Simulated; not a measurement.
# Al2HgSe4, a composed functional: a self-consistent calculation at fixed positions

Program: an electronic-structure code (development build), plane waves with its own PAW datasets. The cell is strained, with displaced atoms. It was generated, and needn't be a real material.

## Input

Lengths are in Å, energies in eV and positions fractional. Keys for the starting density, mixing and convergence are left out.

```yaml
crystal:
  lattice:
    - [-0.004555, 5.783491, 0.003705]
    - [5.784371, -0.004555, -0.001774]
    - [2.891577, 2.885982, -5.403078]
  atoms:
    - { symbol: Al, position: [0.763128, 0.281692, 0.485286] }
    - { symbol: Hg, position: [0.995068, 0.993412, 0.998634] }
    - { symbol: Se, position: [0.397385, 0.452036, 0.709297] }
    - { symbol: Se, position: [0.60139, 0.130616, 0.256352] }
    - { symbol: Se, position: [0.853838, 0.830255, 0.721277] }
    - { symbol: Se, position: [0.155934, 0.592351, 0.263715] }
    - { symbol: Al, position: [0.50472, 0.507496, 0.003014] }
kpoints:
  mp_grid: { grid: [4, 4, 4], shift: [0.5, 0.5, 0.0] }
magnetization:
  spin_polarized: false
scf:
  occupations: { method: fermi_dirac, width: 0.0869 }
  lower_state_search: "off"
hamiltonian:
  pseudopotentials: { kind: paw }
  xc: { exchange: { rpbe: 0.84, b88: 0.16 }, correlation: lda }
basis:
  ecutwfc: 420
```

## Result

- Free energy: -37095.7453 eV per cell, -5299.3922 eV per atom (its zero depends on the PAW datasets)
- Energy extrapolated to zero smearing: -37095.7453 eV per cell
- Valence electrons: 90
- k-points at the start of the run: 32
- Spin: not polarised

Electrons near each atom are the smooth valence density's integral over a sphere (radii in Å: Al 1.40, Hg 1.40, Se 1.40). The spheres may overlap, only waves up to 11 Å⁻¹ are summed, and the values aren't ionic charges.

| Atom | Electrons |
|---|---|
| Al 1 | 2.06 |
| Hg 2 | 18.56 |
| Se 3 | 15.08 |
| Se 4 | 15.17 |
| Se 5 | 15.19 |
| Se 6 | 15.27 |
| Al 7 | 2.56 |

Long-wave Fourier components of the smooth valence density, as its integral over the cell times exp(-iG·r), in electrons:

| h k l | d, Å | Re | Im |
|---|---|---|---|
| 0 0 1 | 5.404 | 9.18 | -0.60 |
| 1 0 0 | 5.102 | 9.12 | 1.51 |
| 0 1 1 | 5.101 | 7.45 | -3.03 |
| 0 1 0 | 5.099 | 6.09 | 4.73 |
| 1 0 1 | 5.097 | 10.2 | 0.98 |
| 1 -1 0 | 4.093 | 15.6 | 4.79 |
| 1 1 1 | 4.087 | 18.2 | -1.28 |
| 1 -1 -1 | 3.265 | 11.0 | -44.9 |
| 1 -1 1 | 3.261 | 11.5 | 42.9 |
| 1 1 0 | 3.260 | 15.2 | 43.6 |
| 1 1 2 | 3.259 | 19.9 | -41.6 |
| 1 0 -1 | 3.060 | 17.9 | -0.18 |
| 0 1 2 | 3.059 | 19.4 | -1.41 |
| 0 1 -1 | 3.057 | 23.0 | 2.94 |

This state isn't known to be the ground state.
